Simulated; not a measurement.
# Pd2TbSi2, a composed functional +U: a self-consistent calculation at fixed positions

Program: an electronic-structure code (development build), plane waves with its own PAW datasets. The cell is a known structure type with other elements put in, at an estimated volume. It was generated, and needn't be a real material.

## Input

Lengths are in Å, energies in eV and positions fractional. Keys for the starting density, mixing and convergence are left out.

```yaml
crystal:
  lattice:
    - [0.0, 4.087337, 0.0]
    - [4.087337, 0.0, 0.0]
    - [2.043669, 2.043669, -4.907193]
  atoms:
    - { symbol: Pd, position: [0.75, 0.25, 0.5] }
    - { symbol: Pd, position: [0.25, 0.75, 0.5] }
    - { symbol: Tb, position: [0.0, 0.0, 0.0] }
    - { symbol: Si, position: [0.375, 0.375, 0.25] }
    - { symbol: Si, position: [0.625, 0.625, 0.75] }
kpoints:
  mp_grid: { grid: [5, 5, 4], shift: [0.0, 0.0, 0.0] }
magnetization:
  spin_polarized: false
scf:
  occupations: { method: cold, width: 0.0604 }
hamiltonian:
  pseudopotentials: { kind: paw }
  xc:
    exchange: { pbe: { weight: 1.0, kappa: 1.284, mu: 0.2093 } }
    correlation: pbesol
  hubbard:
    projectors: all-electron-ortho-atomic
    sites: [{ species: Tb, l: f, u_eff: 4.61 }]
basis:
  ecutwfc: 420
```

## Result

- Free energy: -25184.4844 eV per cell, -5036.8969 eV per atom (its zero depends on the PAW datasets)
- Energy extrapolated to zero smearing: -25184.4839 eV per cell
- Valence electrons: 63
- k-points at the start of the run: 51 (the crystal's symmetry wasn't imposed)
- Spin: not polarised

Electrons near each atom are the smooth valence density's integral over a sphere (radii in Å: Pd 1.40, Tb 1.40, Si 1.40). The spheres may overlap, only waves up to 11 Å⁻¹ are summed, and the values aren't ionic charges.

| Atom | Electrons |
|---|---|
| Pd 1 | 17.74 |
| Pd 2 | 17.74 |
| Tb 3 | 16.78 |
| Si 4 | 3.87 |
| Si 5 | 3.87 |

Eigenvalues of the Hubbard occupation matrices (for one spin):

- Tb 3 4f: 0.03 0.03 0.08 1.00 1.00 1.00 1.00

Long-wave Fourier components of the smooth valence density, as its integral over the cell times exp(-iG·r), in electrons:

| h k l | d, Å | Re | Im |
|---|---|---|---|
| 0 0 1 | 4.907 | -14.9 | 0.00 |
| 0 1 1 | 3.773 | 10.9 | 0.00 |
| 1 0 1 | 3.773 | 10.9 | 0.00 |
| 0 1 0 | 3.773 | 10.9 | 0.00 |
| 1 0 0 | 3.773 | 10.9 | 0.00 |
| 1 -1 0 | 2.890 | -9.54 | 0.00 |
| 1 1 1 | 2.890 | -9.54 | 0.00 |
| 0 1 2 | 2.554 | 10.9 | 0.00 |
| 1 0 2 | 2.554 | 10.9 | 0.00 |
| 0 1 -1 | 2.554 | 10.9 | 0.00 |
| 1 0 -1 | 2.554 | 10.9 | 0.00 |
| 1 1 2 | 2.490 | 29.4 | 0.00 |
| 1 -1 1 | 2.490 | 29.4 | 0.00 |
| 1 -1 -1 | 2.490 | 29.4 | 0.00 |

This state isn't known to be the ground state.
